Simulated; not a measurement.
# F6Ti2, r2SCAN +U: a self-consistent calculation at fixed positions

Program: an electronic-structure code (development build), plane waves with its own PAW datasets. The cell matches entry 1540115 of the Crystallography Open Database, at 1.013 times its volume per atom.

## Input

Lengths are in Å, energies in eV and positions fractional. Keys for the starting density, mixing and convergence are left out.

```yaml
crystal:
  lattice:
    - [2.72859826, 1.57535398, 4.56694978]
    - [-2.72859826, 1.57535398, 4.56694978]
    - [0.0, -3.150718, 4.56694978]
  atoms:
    - { symbol: F, position: [0.8103, 0.6897, 0.25] }
    - { symbol: F, position: [0.25, 0.8103, 0.6897] }
    - { symbol: F, position: [0.6897, 0.25, 0.8103] }
    - { symbol: F, position: [0.1897, 0.3103, 0.75] }
    - { symbol: F, position: [0.75, 0.1897, 0.3103] }
    - { symbol: F, position: [0.3103, 0.75, 0.1897] }
    - { symbol: Ti, position: [0.0, 0.0, 0.0] }
    - { symbol: Ti, position: [0.5, 0.5, 0.5] }
kpoints:
  mp_grid: { grid: [4, 4, 4], shift: [0.0, 0.0, 0.0] }
magnetization:
  spin_polarized: true
scf:
  occupations: { method: fermi_dirac }
hamiltonian:
  pseudopotentials: { kind: paw }
  xc: r2scan
  hubbard:
    projectors: all-electron-ortho-atomic
    sites: [{ species: Ti, l: d, u_eff: 2.05 }]
basis:
  ecutwfc: 500
```

## Result

- Free energy: -9876.9486 eV per cell, -1234.6186 eV per atom (its zero depends on the PAW datasets)
- Energy extrapolated to zero smearing: -9876.9485 eV per cell
- Valence electrons: 66
- k-points at the start of the run: 36 (the crystal's symmetry wasn't imposed)
- Spin: collinear
- Total spin moment of the cell: about 2.0 μB

Electrons near each atom are the smooth valence density's integral over a sphere (radii in Å: F 0.96, Ti 1.40). The spheres may overlap, only waves up to 11 Å⁻¹ are summed, and the values aren't ionic charges. The spin moments are the program's own, from other spheres that don't overlap.

| Atom | Electrons | Spin moment, μB |
|---|---|---|
| F 1 | 6.79 | 0.00 |
| F 2 | 6.79 | 0.01 |
| F 3 | 6.79 | 0.00 |
| F 4 | 6.79 | 0.00 |
| F 5 | 6.79 | 0.01 |
| F 6 | 6.79 | 0.00 |
| Ti 7 | 11.41 | 0.74 |
| Ti 8 | 11.41 | 0.74 |

Long-wave Fourier components of the smooth valence density, as its integral over the cell times exp(-iG·r), in electrons:

| h k l | d, Å | Re | Im |
|---|---|---|---|
| 0 0 1 | 4.468 | 0.03 | 0.00 |
| 0 1 0 | 4.468 | -0.03 | 0.00 |
| 1 0 1 | 3.890 | 27.2 | 0.00 |
| 0 1 1 | 3.890 | 27.2 | 0.00 |
| 1 1 0 | 3.890 | 27.2 | 0.00 |
| 1 1 2 | 2.773 | 4.45 | 0.00 |
| 2 1 1 | 2.773 | 4.40 | 0.00 |
| 1 2 1 | 2.773 | 4.45 | 0.00 |
| 0 1 -1 | 2.729 | 1.43 | 0.00 |
| 1 0 -1 | 2.729 | 1.33 | 0.00 |
| 1 -1 0 | 2.729 | 1.33 | 0.00 |
| 2 1 2 | 2.370 | 0.18 | 0.00 |
| 2 2 1 | 2.370 | -0.18 | 0.00 |
| 1 0 2 | 2.342 | -13.1 | 0.00 |

This state isn't known to be the ground state.
